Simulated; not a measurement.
# AgSb2Ti, a composed functional: a self-consistent calculation at fixed positions

Program: an electronic-structure code (development build), plane waves with its own PAW datasets. The cell is a known structure type with other elements put in, at an estimated volume. It was generated, and needn't be a real material.

## Input

Lengths are in Å, energies in eV and positions fractional. Keys for the starting density, mixing and convergence are left out.

```yaml
crystal:
  lattice:
    - [4.239203, 0.0, 0.0]
    - [0.0, 4.239203, 0.0]
    - [0.0, 0.0, 4.147269]
  atoms:
    - { symbol: Ag, position: [0.0, 0.0, 0.0] }
    - { symbol: Sb, position: [0.0, 0.5, 0.5] }
    - { symbol: Sb, position: [0.5, 0.0, 0.5] }
    - { symbol: Ti, position: [0.5, 0.5, 0.0] }
kpoints:
  mp_grid: { grid: [4, 4, 4], shift: [0.5, 0.5, 0.0] }
magnetization:
  spin_polarized: false
scf:
  occupations: { method: fermi_dirac }
  lower_state_search: "off"
hamiltonian:
  pseudopotentials: { kind: paw }
  xc:
    exchange: { pbe: { weight: 1.0, kappa: 1.053, mu: 0.1911 } }
    correlation: lyp
basis:
  ecutwfc: 420
```

## Result

- Free energy: -22977.7792 eV per cell, -5744.4448 eV per atom (its zero depends on the PAW datasets)
- Energy extrapolated to zero smearing: -22977.7276 eV per cell
- Valence electrons: 61
- k-points at the start of the run: 9
- Spin: not polarised

Electrons near each atom are the smooth valence density's integral over a sphere (radii in Å: Ag 1.40, Sb 1.40, Ti 1.40). The spheres may overlap, only waves up to 11 Å⁻¹ are summed, and the values aren't ionic charges.

| Atom | Electrons |
|---|---|
| Ag 1 | 18.27 |
| Sb 2 | 13.34 |
| Sb 3 | 13.34 |
| Ti 4 | 10.86 |

Long-wave Fourier components of the smooth valence density, as its integral over the cell times exp(-iG·r), in electrons:

| h k l | d, Å | Re | Im |
|---|---|---|---|
| 0 1 0 | 4.239 | 6.16 | 0.00 |
| 1 0 0 | 4.239 | 6.16 | 0.00 |
| 0 0 1 | 4.147 | 2.05 | 0.00 |
| 1 1 0 | 2.998 | 2.12 | 0.00 |
| 1 -1 0 | 2.998 | 2.12 | 0.00 |
| 0 1 1 | 2.965 | 5.33 | 0.00 |
| 0 1 -1 | 2.965 | 5.33 | 0.00 |
| 1 0 1 | 2.965 | 5.33 | 0.00 |
| 1 0 -1 | 2.965 | 5.33 | 0.00 |
| 1 1 1 | 2.429 | 31.2 | 0.00 |
| 1 1 -1 | 2.429 | 31.2 | 0.00 |
| 1 -1 1 | 2.429 | 31.2 | 0.00 |
| 1 -1 -1 | 2.429 | 31.2 | 0.00 |
| 0 2 0 | 2.120 | 26.7 | 0.00 |

This state isn't known to be the ground state.
